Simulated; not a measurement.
# La2Bi4O8I2, r2SCAN: a self-consistent calculation at fixed positions

Program: an electronic-structure code (development build), plane waves with its own PAW datasets. The cell is a slab in vacuum. It was generated, and needn't be a real material.

## Input

Lengths are in Å, energies in eV and positions fractional. Keys for the starting density, mixing and convergence are left out.

```yaml
crystal:
  lattice:
    - [4.120855, 0.0, 0.0]
    - [-0.039309, -4.117501, 0.0]
    - [0.0, 0.0, 30.764819]
  atoms:
    - { symbol: La, position: [0.987133, 0.978618, 0.255364] }
    - { symbol: La, position: [0.997173, 0.905179, 0.578648] }
    - { symbol: Bi, position: [0.488189, 0.466627, 0.169451] }
    - { symbol: Bi, position: [0.492337, 0.439567, 0.490936] }
    - { symbol: Bi, position: [0.508081, 0.487585, 0.01847] }
    - { symbol: Bi, position: [0.473237, 0.456786, 0.339372] }
    - { symbol: O, position: [0.013173, 0.469316, 0.207135] }
    - { symbol: O, position: [0.996308, 0.445562, 0.529121] }
    - { symbol: O, position: [0.501442, 0.978346, 0.205571] }
    - { symbol: O, position: [0.488513, 0.93623, 0.527816] }
    - { symbol: O, position: [0.990891, 0.466894, 0.304988] }
    - { symbol: O, position: [0.993066, 0.419666, 0.627129] }
    - { symbol: O, position: [0.481097, 0.944021, 0.305502] }
    - { symbol: O, position: [0.503863, 0.917006, 0.626827] }
    - { symbol: I, position: [0.993547, 0.005399, 0.0931] }
    - { symbol: I, position: [0.996898, 0.947006, 0.415918] }
kpoints:
  mp_grid: { grid: [5, 5, 1], shift: [0.0, 0.0, 0.0] }
magnetization:
  spin_polarized: false
scf:
  occupations: { method: fermi_dirac, width: 0.0112 }
  lower_state_search: "off"
hamiltonian:
  pseudopotentials: { kind: paw }
  xc: r2scan
basis:
  ecutwfc: 500
```

## Result

- Free energy: -81779.2814 eV per cell, -5111.2051 eV per atom (its zero depends on the PAW datasets)
- Energy extrapolated to zero smearing: -81779.2757 eV per cell
- Valence electrons: 164
- k-points at the start of the run: 13
- Spin: not polarised

Electrons near each atom are the smooth valence density's integral over a sphere (radii in Å: La 1.40, Bi 1.40, O 0.95, I 1.40). The spheres may overlap, only waves up to 11 Å⁻¹ are summed, and the values aren't ionic charges.

| Atom | Electrons |
|---|---|
| La 1 | 8.12 |
| La 2 | 8.12 |
| Bi 3 | 12.54 |
| Bi 4 | 12.52 |
| Bi 5 | 12.53 |
| Bi 6 | 12.57 |
| O 7 | 5.64 |
| O 8 | 5.62 |
| O 9 | 5.64 |
| O 10 | 5.62 |
| O 11 | 5.66 |
| O 12 | 5.29 |
| O 13 | 5.66 |
| O 14 | 5.29 |
| I 15 | 15.06 |
| I 16 | 15.11 |

Long-wave Fourier components of the smooth valence density, as the integral over the cell of the density times exp(-iG·r), in electrons:

| h k l | d, Å | Re | Im |
|---|---|---|---|
| 0 0 1 | 30.765 | -32.2 | -63.7 |
| 0 0 2 | 15.382 | 15.9 | -24.5 |
| 0 0 3 | 10.255 | -3.16 | 7.49 |
| 0 0 4 | 7.691 | 1.99 | -16.8 |
| 0 0 5 | 6.153 | 5.30 | -1.80 |
| 0 0 6 | 5.128 | 13.4 | -2.98 |
| 0 0 7 | 4.395 | -8.97 | -15.4 |
| 1 0 0 | 4.121 | -2.67 | -1.65 |
| 0 1 0 | 4.117 | -3.62 | -0.59 |
| 1 0 1 | 4.084 | -7.66 | 4.06 |
| 1 0 -1 | 4.084 | -3.51 | -0.76 |
| 0 1 1 | 4.081 | -7.54 | -2.30 |
| 0 1 -1 | 4.081 | -1.45 | -6.21 |
| 1 0 2 | 3.980 | -0.26 | -3.02 |

This state isn't known to be the ground state.
